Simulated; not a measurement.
# NiO2H2, a composed functional: a self-consistent calculation at fixed positions

Program: an electronic-structure code (development build), plane waves with its own PAW datasets. The cell is a crystal's, with a point defect. It was generated, and needn't be a real material.

## Input

Lengths are in Å, energies in eV and positions fractional. Keys for the starting density, mixing and convergence are left out.

```yaml
crystal:
  lattice:
    - [3.071772, -0.001018, 0.004281]
    - [-1.536768, 2.615643, 0.012669]
    - [0.006306, 0.02519, 4.519585]
  atoms:
    - { symbol: Ni, position: [0.998068, 0.003288, 0.998802], spin: 2.0 }
    - { symbol: O, position: [0.333665, 0.667687, 0.215529] }
    - { symbol: H, position: [0.666265, 0.327643, 0.783932] }
    - { symbol: H, position: [0.332038, 0.666613, 0.455399] }
    - { symbol: O, position: [0.667833, 0.336134, 0.548378] }
kpoints:
  mp_grid: { grid: [7, 7, 4], shift: [0, 0, 0] }
magnetization:
  spin_polarized: true
scf:
  occupations: { method: fermi_dirac }
hamiltonian:
  pseudopotentials: { kind: paw }
  xc:
    exchange: pbe
    correlation: pbe
    exx: [{ coeff: 0.351, omega: 0.813 }, { coeff: 0.037 }]
basis:
  ecutwfc: 420
```

## Result

- Free energy: -7000.0330 eV per cell, -1400.0066 eV per atom (its zero depends on the PAW datasets)
- Energy extrapolated to zero smearing: -7000.0330 eV per cell
- Valence electrons: 32
- k-points at the start of the run: 99
- Spin: collinear
- Total spin moment of the cell: about 2.0 μB

Electrons near each atom are the smooth valence density's integral over a sphere (radii in Å: Ni 1.38, O 0.95, H 0.66). The spheres may overlap, only waves up to 11 Å⁻¹ are summed, and the values aren't ionic charges. The spin moments are the program's own, from other spheres that don't overlap.

| Atom | Electrons | Spin moment, μB |
|---|---|---|
| Ni 1 | 17.42 | 1.62 |
| O 2 | 5.83 | 0.12 |
| H 3 | 0.92 | 0.00 |
| H 4 | 0.77 | 0.00 |
| O 5 | 5.67 | 0.06 |

Long-wave Fourier components of the smooth valence density, as its integral over the cell times exp(-iG·r), in electrons:

| h k l | d, Å | Re | Im |
|---|---|---|---|
| 0 0 1 | 4.519 | 11.0 | -2.99 |
| 1 -1 0 | 2.650 | 8.12 | 0.38 |
| 1 0 0 | 2.648 | 8.15 | 0.18 |
| 0 1 0 | 2.615 | 8.07 | -0.23 |
| 1 0 1 | 2.293 | 8.56 | -1.96 |
| 1 -1 -1 | 2.289 | 8.55 | 2.48 |
| 1 -1 1 | 2.282 | 17.3 | 4.75 |
| 1 0 -1 | 2.277 | 17.3 | -4.21 |
| 0 1 1 | 2.275 | 17.4 | 4.03 |
| 0 0 2 | 2.260 | 11.1 | -3.15 |
| 0 1 -1 | 2.252 | 8.55 | 1.81 |
| 1 0 2 | 1.726 | 9.79 | 4.49 |
| 1 -1 -2 | 1.722 | 9.78 | -4.05 |
| 0 1 2 | 1.719 | 8.97 | -2.12 |

This state isn't known to be the ground state.
